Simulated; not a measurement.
# Cu2Ti4S8, PBE: a self-consistent calculation at fixed positions

Program: an electronic-structure code (development build), plane waves with its own PAW datasets. The cell is strained, with displaced atoms. It was generated, and needn't be a real material.

## Input

Lengths are in Å, energies in eV and positions fractional. Keys for the starting density, mixing and convergence are left out.

```yaml
crystal:
  lattice:
    - [0.016404, 5.042956, 4.993294]
    - [5.009853, 0.015488, 4.99421]
    - [5.00019, 5.034208, 0.025151]
  atoms:
    - { symbol: Cu, position: [0.106834, 0.126304, 0.0962] }
    - { symbol: Cu, position: [0.884893, 0.862744, 0.871506] }
    - { symbol: Ti, position: [0.49587, 0.518764, 0.49917] }
    - { symbol: Ti, position: [0.998083, 0.483817, 0.507405] }
    - { symbol: Ti, position: [0.510413, 0.482117, 0.010712] }
    - { symbol: Ti, position: [0.512996, 0.009318, 0.46359] }
    - { symbol: S, position: [0.248292, 0.256892, 0.236644] }
    - { symbol: S, position: [0.253755, 0.750124, 0.73408] }
    - { symbol: S, position: [0.291671, 0.25684, 0.706256] }
    - { symbol: S, position: [0.745814, 0.285788, 0.727122] }
    - { symbol: S, position: [0.740888, 0.282151, 0.252869] }
    - { symbol: S, position: [0.746303, 0.76363, 0.738213] }
    - { symbol: S, position: [0.213406, 0.760484, 0.28311] }
    - { symbol: S, position: [0.698512, 0.752069, 0.287717] }
kpoints:
  mp_grid: { grid: [3, 3, 3], shift: [0.5, 0.0, 0.0] }
magnetization:
  spin_polarized: false
scf:
  occupations: { method: fermi_dirac }
  lower_state_search: "off"
hamiltonian:
  pseudopotentials: { kind: paw }
  xc: pbe
basis:
  ecutwfc: 420
```

## Result

- Free energy: -30480.0948 eV per cell, -2177.1496 eV per atom (its zero depends on the PAW datasets)
- Energy extrapolated to zero smearing: -30479.9608 eV per cell
- Valence electrons: 134
- k-points at the start of the run: 14
- Spin: not polarised

Electrons near each atom are the smooth valence density's integral over a sphere (radii in Å: Cu 1.40, Ti 1.40, S 1.32). The spheres may overlap, only waves up to 11 Å⁻¹ are summed, and the values aren't ionic charges.

| Atom | Electrons |
|---|---|
| Cu 1 | 18.94 |
| Cu 2 | 18.85 |
| Ti 3 | 11.40 |
| Ti 4 | 11.00 |
| Ti 5 | 10.86 |
| Ti 6 | 11.09 |
| S 7 | 5.43 |
| S 8 | 5.52 |
| S 9 | 5.52 |
| S 10 | 5.56 |
| S 11 | 5.57 |
| S 12 | 5.44 |
| S 13 | 5.45 |
| S 14 | 5.66 |

Long-wave Fourier components of the smooth valence density, as its integral over the cell times exp(-iG·r), in electrons:

| h k l | d, Å | Re | Im |
|---|---|---|---|
| 1 1 1 | 5.799 | -2.68 | -1.23 |
| 0 1 0 | 5.775 | 1.82 | -0.50 |
| 1 0 0 | 5.773 | 4.26 | 2.01 |
| 0 0 1 | 5.760 | 1.74 | 0.15 |
| 1 0 1 | 5.031 | 5.70 | 3.33 |
| 0 1 1 | 4.997 | 0.97 | -3.73 |
| 1 1 0 | 4.981 | 1.91 | -0.60 |
| 2 1 1 | 3.548 | -29.3 | -5.62 |
| 1 1 2 | 3.548 | -28.9 | -10.5 |
| 1 -1 0 | 3.543 | 30.6 | -1.31 |
| 1 2 1 | 3.537 | -30.1 | -10.1 |
| 0 1 -1 | 3.531 | 31.4 | -1.86 |
| 1 0 -1 | 3.518 | 31.1 | -4.48 |
| 2 1 2 | 3.036 | -40.1 | -4.37 |

This state isn't known to be the ground state.
